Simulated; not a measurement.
# Rh2Si2, PBE0: a self-consistent calculation at fixed positions

Program: an electronic-structure code (development build), plane waves with its own PAW datasets. The cell is a known structure type with other elements put in, at an estimated volume. It was generated, and needn't be a real material.

## Input

Lengths are in Å, energies in eV and positions fractional. Keys for the starting density, mixing and convergence are left out.

```yaml
crystal:
  lattice:
    - [1.82696984, 3.16440147, 0.0]
    - [-1.82696984, 3.16440147, 0.0]
    - [0.0, 0.0, 4.41563023]
  atoms:
    - { symbol: Rh, position: [0.3333, 0.3334, 0.25], spin: 1.0 }
    - { symbol: Rh, position: [0.6666, 0.6667, 0.75], spin: 1.0 }
    - { symbol: Si, position: [0.0, 0.0, 0.0] }
    - { symbol: Si, position: [0.0, 0.0, 0.5] }
kpoints:
  mp_grid: { grid: [3, 3, 2], shift: [0, 0, 0] }
magnetization:
  spin_polarized: true
scf:
  occupations: { method: fermi_dirac }
hamiltonian:
  pseudopotentials: { kind: paw }
  xc: pbe0
basis:
  ecutwfc: 420
```

## Result

The hybrid ran on the mesh above. Its free energy and density were then corrected to a 6×6×4 mesh, by adding the change that a PBE run showed between the two meshes.

- Free energy: -14083.0386 eV per cell, -3520.7597 eV per atom (its zero depends on the PAW datasets)
- Valence electrons: 42
- k-points at the start of the run: 8
- Spin: collinear
- Total spin moment of the cell: about 0.3 μB

Electrons near each atom are the smooth valence density's integral over a sphere (radii in Å: Rh 1.40, Si 1.40). The spheres may overlap, only waves up to 11 Å⁻¹ are summed, and the values aren't ionic charges. The spin moments are the program's own, from other spheres that don't overlap.

| Atom | Electrons | Spin moment, μB |
|---|---|---|
| Rh 1 | 16.83 | 0.14 |
| Rh 2 | 16.83 | 0.14 |
| Si 3 | 4.55 | 0.02 |
| Si 4 | 4.55 | 0.02 |

Long-wave Fourier components of the smooth valence density, as its integral over the cell times exp(-iG·r), in electrons:

| h k l | d, Å | Re | Im |
|---|---|---|---|
| 0 1 0 | 3.164 | -8.72 | 0.00 |
| 1 0 0 | 3.164 | -8.72 | 0.00 |
| 1 1 0 | 3.164 | -8.71 | 0.00 |
| 0 1 1 | 2.572 | -16.0 | 0.01 |
| 0 1 -1 | 2.572 | 16.0 | -0.01 |
| 1 0 1 | 2.572 | -16.0 | -0.01 |
| 1 0 -1 | 2.572 | 16.0 | 0.01 |
| 1 1 1 | 2.572 | 16.0 | 0.00 |
| 1 1 -1 | 2.572 | -16.0 | 0.00 |
| 0 0 2 | 2.208 | -15.1 | 0.00 |
| 1 -1 0 | 1.827 | 11.3 | 0.01 |
| 1 2 0 | 1.827 | 11.3 | 0.00 |
| 2 1 0 | 1.827 | 11.3 | 0.00 |
| 0 1 2 | 1.811 | 5.34 | 0.00 |

This state isn't known to be the ground state.
